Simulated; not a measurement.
# Ta2O5, a composed functional: a self-consistent calculation at fixed positions

Program: an electronic-structure code (development build), plane waves with its own PAW datasets. The cell is strained, with displaced atoms. It was generated, and needn't be a real material.

## Input

Lengths are in Å, energies in eV and positions fractional. Keys for the starting density, mixing and convergence are left out.

```yaml
crystal:
  lattice:
    - [2.44587839, 2.28914111, -0.04439404]
    - [2.49319345, -2.34175345, -0.01597391]
    - [1.79235056, 0.01522202, -5.46930771]
  atoms:
    - { symbol: Ta, position: [0.2155841, 0.20020543, 0.74264998] }
    - { symbol: Ta, position: [0.78853436, 0.77671168, 0.27656854] }
    - { symbol: O, position: [0.36380585, 0.01907047, 0.06925995] }
    - { symbol: O, position: [0.96730814, 0.65520715, 0.93900888] }
    - { symbol: O, position: [0.78209275, 0.40519103, 0.67841543] }
    - { symbol: O, position: [0.60840303, 0.23162365, 0.32456659] }
    - { symbol: O, position: [0.17549446, 0.78498983, 0.49144627] }
kpoints:
  mp_grid: { grid: [6, 5, 4], shift: [0.0, 0.5, 0.0] }
magnetization:
  spin_polarized: false
scf:
  occupations: { method: gaussian, width: 0.0127 }
  lower_state_search: "off"
hamiltonian:
  pseudopotentials: { kind: paw }
  xc: { exchange: r2scan, correlation: pbe }
basis:
  ecutwfc: 500
```

## Result

- Free energy: -22727.8214 eV per cell, -3246.8316 eV per atom (its zero depends on the PAW datasets)
- Energy extrapolated to zero smearing: -22727.8214 eV per cell
- Valence electrons: 56
- k-points at the start of the run: 62
- Spin: not polarised

Electrons near each atom are the smooth valence density's integral over a sphere (radii in Å: Ta 1.40, O 0.95). The spheres may overlap, only waves up to 11 Å⁻¹ are summed, and the values aren't ionic charges.

| Atom | Electrons |
|---|---|
| Ta 1 | 12.41 |
| Ta 2 | 12.56 |
| O 3 | 5.91 |
| O 4 | 5.89 |
| O 5 | 6.19 |
| O 6 | 6.15 |
| O 7 | 5.98 |

Long-wave Fourier components of the smooth valence density, as its integral over the cell times exp(-iG·r), in electrons:

| h k l | d, Å | Re | Im |
|---|---|---|---|
| 0 0 1 | 5.447 | -2.30 | -0.43 |
| 0 1 0 | 3.329 | 3.12 | 0.87 |
| 1 0 0 | 3.251 | 4.10 | 0.71 |
| 0 1 1 | 3.169 | 11.8 | -5.02 |
| 1 0 1 | 3.132 | 9.64 | 4.52 |
| 0 0 2 | 2.723 | -6.24 | 1.67 |
| 0 1 -1 | 2.596 | -5.94 | 6.33 |
| 1 0 -1 | 2.542 | -6.91 | -7.87 |
| 1 1 1 | 2.454 | -1.18 | -1.28 |
| 0 1 2 | 2.382 | -2.46 | 8.18 |
| 1 0 2 | 2.379 | -1.51 | -6.39 |
| 1 1 0 | 2.337 | -6.48 | 0.22 |
| 1 -1 0 | 2.315 | -2.54 | -14.8 |
| 1 1 2 | 2.150 | -4.04 | 1.97 |

This state isn't known to be the ground state.
